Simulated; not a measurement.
# Br2Cr, r2SCAN: a self-consistent calculation at fixed positions

Program: an electronic-structure code (development build), plane waves with its own PAW datasets. The cell is a known structure type with other elements put in, at an estimated volume. It was generated, and needn't be a real material.

## Input

Lengths are in Å, energies in eV and positions fractional. Keys for the starting density, mixing and convergence are left out.

```yaml
crystal:
  lattice:
    - [3.611246, 0.0, 0.0]
    - [-1.805623, 3.127435, 0.0]
    - [0.0, 0.0, 6.46024]
  atoms:
    - { symbol: Br, position: [0.3333, 0.6667, 0.25] }
    - { symbol: Br, position: [0.6667, 0.3333, 0.75] }
    - { symbol: Cr, position: [0.0, 0.0, 0.0] }
kpoints:
  mp_grid: { grid: [6, 6, 3], shift: [0.0, 0.0, 0.0] }
magnetization:
  spin_polarized: false
scf:
  occupations: { method: fermi_dirac }
  lower_state_search: "off"
hamiltonian:
  pseudopotentials: { kind: paw }
  xc: r2scan
basis:
  ecutwfc: 500
```

## Result

- Free energy: -8968.8704 eV per cell, -2989.6235 eV per atom (its zero depends on the PAW datasets)
- Energy extrapolated to zero smearing: -8968.7692 eV per cell
- Valence electrons: 28
- k-points at the start of the run: 34
- Spin: not polarised

Electrons near each atom are the smooth valence density's integral over a sphere (radii in Å: Br 1.40, Cr 1.40). The spheres may overlap, only waves up to 11 Å⁻¹ are summed, and the values aren't ionic charges.

| Atom | Electrons |
|---|---|
| Br 1 | 6.13 |
| Br 2 | 6.13 |
| Cr 3 | 12.98 |

Long-wave Fourier components of the smooth valence density, as its integral over the cell times exp(-iG·r), in electrons:

| h k l | d, Å | Re | Im |
|---|---|---|---|
| 0 0 1 | 6.460 | 12.6 | 0.00 |
| 0 0 2 | 3.230 | 3.28 | 0.00 |
| 1 0 0 | 3.127 | 6.53 | 0.00 |
| 0 1 0 | 3.127 | 6.53 | 0.00 |
| 1 -1 0 | 3.127 | 6.53 | 0.00 |
| 1 0 1 | 2.815 | 4.59 | 0.00 |
| 1 0 -1 | 2.815 | 13.3 | 0.00 |
| 0 1 1 | 2.815 | 13.3 | 0.00 |
| 0 1 -1 | 2.815 | 4.59 | 0.00 |
| 1 -1 1 | 2.815 | 13.2 | 0.00 |
| 1 -1 -1 | 2.815 | 4.59 | 0.00 |
| 1 0 2 | 2.247 | 8.76 | 0.00 |
| 1 0 -2 | 2.247 | 8.77 | 0.00 |
| 0 1 2 | 2.247 | 8.77 | 0.00 |

This state isn't known to be the ground state.
